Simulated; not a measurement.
# ZnHoCu2S2Fe2O2, a composed functional: a self-consistent calculation at fixed positions

Program: an electronic-structure code (development build), plane waves with its own PAW datasets. The cell is a stack of two films. It was generated, and needn't be a real material.

## Input

Lengths are in Å, energies in eV and positions fractional. Keys for the starting density, mixing and convergence are left out.

```yaml
crystal:
  lattice:
    - [3.629641, -0.005235, 0.011348]
    - [-0.005235, 3.636685, 0.010484]
    - [0.040046, 0.036995, 12.814088]
  atoms:
    - { symbol: Zn, position: [0.531944, 0.893163, 0.064766] }
    - { symbol: Ho, position: [0.987093, 0.425134, 0.185947] }
    - { symbol: Cu, position: [0.856733, 0.103019, 0.772054] }
    - { symbol: Cu, position: [0.373445, 0.595133, 0.755786] }
    - { symbol: S, position: [0.352618, 0.173739, 0.661026] }
    - { symbol: S, position: [0.875002, 0.600034, 0.873753] }
    - { symbol: Fe, position: [0.382382, 0.629754, 0.402167] }
    - { symbol: Fe, position: [0.870471, 0.131573, 0.411615] }
    - { symbol: O, position: [0.36735, 0.141475, 0.349627] }
    - { symbol: O, position: [0.868423, 0.612413, 0.465918] }
kpoints:
  mp_grid: { grid: [5, 5, 2], shift: [0.5, 0.5, 0.0] }
magnetization:
  spin_polarized: false
scf:
  occupations: { method: fermi_dirac }
  lower_state_search: standard
hamiltonian:
  pseudopotentials: { kind: paw }
  xc: { exchange: r2scan, correlation: pbesol }
basis:
  ecutwfc: 500
```

## Result

- Free energy: -39874.5662 eV per cell, -3987.4566 eV per atom (its zero depends on the PAW datasets)
- Energy extrapolated to zero smearing: -39874.2485 eV per cell
- Valence electrons: 127
- k-points at the start of the run: 26
- Spin: not polarised

Electrons near each atom are the smooth valence density's integral over a sphere (radii in Å: Zn 1.40, Ho 1.40, Cu 1.40, S 1.32, Fe 1.40, O 0.95). The spheres may overlap, only waves up to 11 Å⁻¹ are summed, and the values aren't ionic charges.

| Atom | Electrons |
|---|---|
| Zn 1 | 11.04 |
| Ho 2 | 18.87 |
| Cu 3 | 19.05 |
| Cu 4 | 19.22 |
| S 5 | 5.66 |
| S 6 | 5.48 |
| Fe 7 | 16.27 |
| Fe 8 | 16.27 |
| O 9 | 5.75 |
| O 10 | 5.70 |

Long-wave Fourier components of the smooth valence density, as its integral over the cell times exp(-iG·r), in electrons:

| h k l | d, Å | Re | Im |
|---|---|---|---|
| 0 0 1 | 12.814 | -12.4 | -0.47 |
| 0 0 2 | 6.407 | -27.6 | 19.8 |
| 0 0 3 | 4.271 | -13.6 | -62.2 |
| 0 1 0 | 3.637 | -8.71 | -3.47 |
| 1 0 0 | 3.630 | 4.54 | 4.54 |
| 0 1 1 | 3.504 | -2.71 | 10.9 |
| 1 0 1 | 3.498 | -0.59 | -4.40 |
| 0 1 -1 | 3.493 | 5.81 | -2.95 |
| 1 0 -1 | 3.486 | 0.95 | 12.8 |
| 0 0 4 | 3.203 | 4.44 | 14.9 |
| 0 1 2 | 3.171 | 9.45 | 16.1 |
| 1 0 2 | 3.167 | -11.5 | 4.97 |
| 0 1 -2 | 3.155 | 11.1 | 8.62 |
| 1 0 -2 | 3.150 | -5.97 | 7.10 |

This state isn't known to be the ground state.
